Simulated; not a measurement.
# F2Cu2O6, PBE: a self-consistent calculation at fixed positions

Program: an electronic-structure code (development build), plane waves with its own PAW datasets. The cell is a known structure type with other elements put in, at an estimated volume. It was generated, and needn't be a real material.

## Input

Lengths are in Å, energies in eV and positions fractional. Keys for the starting density, mixing and convergence are left out.

```yaml
crystal:
  lattice:
    - [-3.44963695, 0.0, 0.0]
    - [0.0, -2.45727989, 2.46568562]
    - [0.0, 4.91455978, 4.93137124]
  atoms:
    - { symbol: F, position: [0.0, 0.0, 0.0] }
    - { symbol: F, position: [0.0, 0.0, 0.5] }
    - { symbol: Cu, position: [0.5, 0.5143, 0.25715] }
    - { symbol: Cu, position: [0.5, 0.5143, 0.75715] }
    - { symbol: O, position: [0.0, 0.489, 0.2445] }
    - { symbol: O, position: [0.0, 0.489, 0.7445] }
    - { symbol: O, position: [0.5, 0.99223, 0.252215] }
    - { symbol: O, position: [0.5, 0.99223, 0.752215] }
    - { symbol: O, position: [0.5, 0.50443, 0.496115] }
    - { symbol: O, position: [0.5, 0.50443, 0.996115] }
kpoints:
  mp_grid: { grid: [5, 5, 3], shift: [0.0, 0.0, 0.5] }
magnetization:
  spin_polarized: true
  magnetic_field: -262.22
scf:
  occupations: { method: fermi_dirac, width: 0.1096 }
hamiltonian:
  pseudopotentials: { kind: paw }
  xc: pbe
basis:
  ecutwfc: 420
```

## Result

- Free energy: -18241.5265 eV per cell, -1824.1527 eV per atom (its zero depends on the PAW datasets)
- Energy extrapolated to zero smearing: -18241.3576 eV per cell
- Valence electrons: 88
- k-points at the start of the run: 24
- Spin: collinear
- Total spin moment of the cell: about -7.0 μB

Electrons near each atom are the smooth valence density's integral over a sphere (radii in Å: F 0.96, Cu 1.40, O 0.95). The spheres may overlap, only waves up to 11 Å⁻¹ are summed, and the values aren't ionic charges. The spin moments are the program's own, from other spheres that don't overlap.

| Atom | Electrons | Spin moment, μB |
|---|---|---|
| F 1 | 6.42 | -0.72 |
| F 2 | 6.42 | -0.72 |
| Cu 3 | 22.09 | -0.21 |
| Cu 4 | 22.09 | -0.21 |
| O 5 | 5.58 | -0.71 |
| O 6 | 5.58 | -0.71 |
| O 7 | 5.58 | -0.72 |
| O 8 | 5.58 | -0.72 |
| O 9 | 5.58 | -0.71 |
| O 10 | 5.58 | -0.71 |

Long-wave Fourier components of the smooth valence density, as its integral over the cell times exp(-iG·r), in electrons:

| h k l | d, Å | Re | Im |
|---|---|---|---|
| 0 0 2 | 3.481 | -27.9 | 2.78 |
| 0 1 0 | 3.481 | -27.9 | 2.78 |
| 1 0 0 | 3.450 | -27.9 | 0.00 |
| 0 1 2 | 2.466 | 27.4 | -3.94 |
| 0 1 -2 | 2.457 | 27.8 | 0.00 |
| 1 0 2 | 2.450 | 27.6 | -3.41 |
| 1 0 -2 | 2.450 | 27.6 | 3.41 |
| 1 1 0 | 2.450 | 27.7 | -3.41 |
| 1 -1 0 | 2.450 | 27.7 | 3.41 |
| 1 1 2 | 2.006 | 3.37 | 5.15 |
| 1 -1 -2 | 2.006 | 3.37 | -5.15 |
| 1 1 -2 | 2.001 | 3.00 | 0.00 |
| 1 -1 2 | 2.001 | 3.00 | 0.00 |
| 0 0 4 | 1.740 | 40.5 | -2.71 |

This state isn't known to be the ground state.
